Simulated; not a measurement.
# Si2P, a composed functional: a self-consistent calculation at fixed positions

Program: an electronic-structure code (development build), plane waves with its own PAW datasets. The cell is a known structure type with other elements put in, at an estimated volume, with no exact symmetry. It was generated, and needn't be a real material.

## Input

Lengths are in Å, energies in eV and positions fractional. Keys for the starting density, mixing and convergence are left out.

```yaml
crystal:
  lattice:
    - [-0.01706936, 3.29624969, 0.01048052]
    - [3.17689024, -0.01698232, 0.01542165]
    - [1.56098579, 1.62683717, -3.98436427]
  atoms:
    - { symbol: Si, position: [0.357348, 0.339595, 0.325385] }
    - { symbol: Si, position: [0.670793, 0.655539, 0.664788] }
    - { symbol: P, position: [0.026171, 0.032905, 0.958895] }
kpoints:
  mp_grid: { grid: [4, 4, 3], shift: [0, 0, 0] }
magnetization:
  spin_polarized: false
scf:
  occupations: { method: gaussian, width: 0.0356 }
hamiltonian:
  pseudopotentials: { kind: paw }
  xc: { exchange: pbe, correlation: pbe, exx: { coeff: 0.397 } }
basis:
  ecutwfc: 420
```

## Result

The hybrid ran on the mesh above. Its free energy and density were then corrected to a 6×6×5 mesh, by adding the change that a PBE run showed between the two meshes.

- Free energy: -2028.1103 eV per cell, -676.0368 eV per atom (its zero depends on the PAW datasets)
- Valence electrons: 13
- k-points at the start of the run: 26
- Spin: not polarised

Electrons near each atom are the smooth valence density's integral over a sphere (radii in Å: Si 1.40, P 1.39). The spheres may overlap, only waves up to 11 Å⁻¹ are summed, and the values aren't ionic charges.

| Atom | Electrons |
|---|---|
| Si 1 | 3.38 |
| Si 2 | 3.47 |
| P 3 | 4.69 |

Long-wave Fourier components of the smooth valence density, as its integral over the cell times exp(-iG·r), in electrons:

| h k l | d, Å | Re | Im |
|---|---|---|---|
| 0 0 1 | 3.997 | 0.84 | 0.66 |
| 1 0 0 | 3.054 | 0.60 | -0.19 |
| 1 0 1 | 3.040 | 0.83 | 0.23 |
| 0 1 0 | 2.962 | 0.56 | -0.36 |
| 0 1 1 | 2.942 | 0.77 | 0.04 |
| 1 -1 0 | 2.300 | 1.24 | -0.03 |
| 1 1 1 | 2.275 | 1.14 | -0.09 |
| 1 0 -1 | 2.079 | 0.47 | -0.19 |
| 1 0 2 | 2.066 | 0.42 | 0.13 |
| 0 1 -1 | 2.051 | 0.38 | -0.16 |
| 0 1 2 | 2.032 | 0.32 | 0.10 |
| 0 0 2 | 1.999 | 0.30 | 0.15 |
| 1 -1 1 | 1.995 | 0.28 | 0.08 |
| 1 -1 -1 | 1.991 | 0.28 | -0.07 |

This state isn't known to be the ground state.
